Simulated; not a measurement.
# Ga4Ba, PBE: a self-consistent calculation at fixed positions

Program: an electronic-structure code (development build), plane waves with its own PAW datasets. The cell is strained, with displaced atoms. It was generated, and needn't be a real material.

## Input

Lengths are in Å, energies in eV and positions fractional. Keys for the starting density, mixing and convergence are left out.

```yaml
crystal:
  lattice:
    - [0.016455, 4.57024, 0.008147]
    - [4.569805, 0.016455, -0.013278]
    - [2.308869, 2.283691, -5.440084]
  atoms:
    - { symbol: Ga, position: [0.72382, 0.291387, 0.57675] }
    - { symbol: Ga, position: [0.30975, 0.752245, 0.501296] }
    - { symbol: Ga, position: [0.541672, 0.409955, 0.227878] }
    - { symbol: Ga, position: [0.616967, 0.588626, 0.741251] }
    - { symbol: Ba, position: [0.054114, 0.997079, 0.008177] }
kpoints:
  mp_grid: { grid: [4, 4, 4], shift: [0.0, 0.5, 0.0] }
magnetization:
  spin_polarized: false
scf:
  occupations: { method: fermi_dirac }
  lower_state_search: "off"
hamiltonian:
  pseudopotentials: { kind: paw }
  xc: pbe
basis:
  ecutwfc: 420
```

## Result

- Free energy: -21081.0382 eV per cell, -4216.2076 eV per atom (its zero depends on the PAW datasets)
- Energy extrapolated to zero smearing: -21081.0103 eV per cell
- Valence electrons: 62
- k-points at the start of the run: 32
- Spin: not polarised

Electrons near each atom are the smooth valence density's integral over a sphere (radii in Å: Ga 1.40, Ba 1.40). The spheres may overlap, only waves up to 11 Å⁻¹ are summed, and the values aren't ionic charges.

| Atom | Electrons |
|---|---|
| Ga 1 | 12.43 |
| Ga 2 | 11.99 |
| Ga 3 | 11.97 |
| Ga 4 | 12.53 |
| Ba 5 | 7.43 |

Long-wave Fourier components of the smooth valence density, as the integral over the cell of the density times exp(-iG·r), in electrons:

| h k l | d, Å | Re | Im |
|---|---|---|---|
| 0 0 1 | 5.437 | -13.7 | 5.11 |
| 0 1 1 | 4.222 | 0.49 | -4.21 |
| 1 0 0 | 4.219 | -18.5 | 8.62 |
| 1 0 1 | 4.208 | 0.36 | -0.07 |
| 0 1 0 | 4.204 | -15.0 | 0.38 |
| 1 1 1 | 3.243 | -0.09 | 2.03 |
| 1 -1 0 | 3.220 | 1.78 | -10.5 |
| 0 1 2 | 2.848 | 8.90 | 8.39 |
| 1 0 -1 | 2.845 | 14.2 | -1.55 |
| 1 0 2 | 2.835 | 21.6 | -8.31 |
| 0 1 -1 | 2.832 | 9.71 | -0.77 |
| 1 1 2 | 2.787 | 4.29 | -8.96 |
| 1 1 0 | 2.783 | 30.2 | -10.9 |
| 1 -1 -1 | 2.779 | 21.4 | -0.56 |

This state isn't known to be the ground state.
